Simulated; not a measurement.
# Sm2B6Re2, r2SCAN: a self-consistent calculation at fixed positions

Program: an electronic-structure code (development build), plane waves with its own PAW datasets. The cell is a slab in vacuum. It was generated, and needn't be a real material.

## Input

Lengths are in Å, energies in eV and positions fractional. Keys for the starting density, mixing and convergence are left out.

```yaml
crystal:
  lattice:
    - [5.334179, 0.0, 0.0]
    - [-0.16906, -5.269969, 0.0]
    - [0.0, 0.0, 20.54079378]
  atoms:
    - { symbol: Sm, position: [0.962386, 0.257427, 0.56251209] }
    - { symbol: Sm, position: [0.452192, 0.756554, 0.48759456] }
    - { symbol: B, position: [0.457825, 0.264743, 0.5370882] }
    - { symbol: B, position: [0.797946, 0.761461, 0.58618931] }
    - { symbol: B, position: [0.292645, 0.255803, 0.46527073] }
    - { symbol: B, position: [0.96043, 0.756765, 0.51385864] }
    - { symbol: B, position: [0.613861, 0.249726, 0.46362164] }
    - { symbol: B, position: [0.126285, 0.759553, 0.58587648] }
    - { symbol: Re, position: [0.952019, 0.002883, 0.41583369] }
    - { symbol: Re, position: [0.944258, 0.5037, 0.41381069] }
kpoints:
  mp_grid: { grid: [4, 4, 1], shift: [0.0, 0.0, 0.0] }
magnetization:
  spin_polarized: false
scf:
  occupations: { method: cold, width: 0.0303 }
hamiltonian:
  pseudopotentials: { kind: paw }
  xc: r2scan
efield:
  axis: 3
  dipole_correction: true
basis:
  ecutwfc: 500
```

## Result

- Free energy: -39198.0789 eV per cell, -3919.8079 eV per atom (its zero depends on the PAW datasets)
- Energy extrapolated to zero smearing: -39198.0790 eV per cell
- Valence electrons: 80
- k-points at the start of the run: 10
- Spin: not polarised

Electrons near each atom are the smooth valence density's integral over a sphere (radii in Å: Sm 1.40, B 1.15, Re 1.40). The spheres may overlap, only waves up to 11 Å⁻¹ are summed, and the values aren't ionic charges.

| Atom | Electrons |
|---|---|
| Sm 1 | 13.70 |
| Sm 2 | 13.72 |
| B 3 | 2.86 |
| B 4 | 2.73 |
| B 5 | 2.97 |
| B 6 | 3.03 |
| B 7 | 2.98 |
| B 8 | 2.75 |
| Re 9 | 13.48 |
| Re 10 | 13.45 |

Long-wave Fourier components of the smooth valence density, as its integral over the cell times exp(-iG·r), in electrons:

| h k l | d, Å | Re | Im |
|---|---|---|---|
| 0 0 1 | 20.541 | -72.3 | -7.61 |
| 0 0 2 | 10.270 | 52.0 | 12.3 |
| 0 0 3 | 6.847 | -26.3 | -12.5 |
| 1 0 0 | 5.331 | 23.1 | 6.78 |
| 0 1 0 | 5.270 | 0.05 | 0.22 |
| 1 0 1 | 5.160 | -16.4 | -10.0 |
| 1 0 -1 | 5.160 | -20.8 | -0.71 |
| 0 0 4 | 5.135 | 3.14 | 8.71 |
| 0 1 1 | 5.105 | 2.40 | -0.53 |
| 0 1 -1 | 5.105 | -2.66 | -0.54 |
| 1 0 2 | 4.732 | 3.35 | 8.56 |
| 1 0 -2 | 4.732 | 10.2 | -5.20 |
| 0 1 2 | 4.689 | -4.70 | 1.69 |
| 0 1 -2 | 4.689 | 5.33 | 1.47 |

This state isn't known to be the ground state.
